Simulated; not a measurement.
# O4HoClBi2, r2SCAN: a self-consistent calculation at fixed positions

Program: an electronic-structure code (development build), plane waves with its own PAW datasets. The cell is a known structure type with other elements put in, at an estimated volume. It was generated, and needn't be a real material.

## Input

Lengths are in Å, energies in eV and positions fractional. Keys for the starting density, mixing and convergence are left out.

```yaml
crystal:
  lattice:
    - [3.906643, 0.0, 0.0]
    - [0.0, 3.906643, 0.0]
    - [0.0, 0.0, 8.974989]
  atoms:
    - { symbol: O, position: [0.5, 0.0, 0.839] }
    - { symbol: O, position: [0.0, 0.5, 0.839] }
    - { symbol: O, position: [0.5, 0.0, 0.161] }
    - { symbol: O, position: [0.0, 0.5, 0.161] }
    - { symbol: Ho, position: [0.0, 0.0, 0.0] }
    - { symbol: Cl, position: [0.0, 0.0, 0.5] }
    - { symbol: Bi, position: [0.5, 0.5, 0.7151] }
    - { symbol: Bi, position: [0.5, 0.5, 0.2849] }
kpoints:
  mp_grid: { grid: [5, 5, 2], shift: [0.5, 0.5, 0.5] }
magnetization:
  spin_polarized: false
scf:
  occupations: { method: gaussian, width: 0.0626 }
  lower_state_search: standard
hamiltonian:
  pseudopotentials: { kind: paw }
  xc: r2scan
basis:
  ecutwfc: 500
```

## Result

- Free energy: -39514.1047 eV per cell, -4939.2631 eV per atom (its zero depends on the PAW datasets)
- Energy extrapolated to zero smearing: -39514.0744 eV per cell
- Valence electrons: 82
- k-points at the start of the run: 25 (the crystal's symmetry wasn't imposed)
- Spin: not polarised

Electrons near each atom are the smooth valence density's integral over a sphere (radii in Å: O 0.95, Ho 1.40, Cl 1.28, Bi 1.40). The spheres may overlap, only waves up to 11 Å⁻¹ are summed, and the values aren't ionic charges.

| Atom | Electrons |
|---|---|
| O 1 | 5.70 |
| O 2 | 5.70 |
| O 3 | 5.70 |
| O 4 | 5.70 |
| Ho 5 | 18.78 |
| Cl 6 | 6.21 |
| Bi 7 | 12.67 |
| Bi 8 | 12.67 |

Long-wave Fourier components of the smooth valence density, as its integral over the cell times exp(-iG·r), in electrons:

| h k l | d, Å | Re | Im |
|---|---|---|---|
| 0 0 1 | 8.975 | 19.6 | 0.00 |
| 0 0 2 | 4.487 | -6.97 | 0.00 |
| 0 1 0 | 3.907 | 0.91 | 0.00 |
| 1 0 0 | 3.907 | 0.89 | 0.00 |
| 0 1 1 | 3.582 | 14.8 | 0.00 |
| 0 1 -1 | 3.582 | 14.8 | 0.00 |
| 1 0 1 | 3.582 | 14.8 | 0.00 |
| 1 0 -1 | 3.582 | 14.8 | 0.00 |
| 0 0 3 | 2.992 | 1.52 | 0.00 |
| 0 1 2 | 2.946 | 30.6 | 0.00 |
| 0 1 -2 | 2.946 | 30.6 | 0.00 |
| 1 0 2 | 2.946 | 30.6 | 0.00 |
| 1 0 -2 | 2.946 | 30.6 | 0.00 |
| 1 1 0 | 2.762 | 13.0 | 0.00 |

This state isn't known to be the ground state.
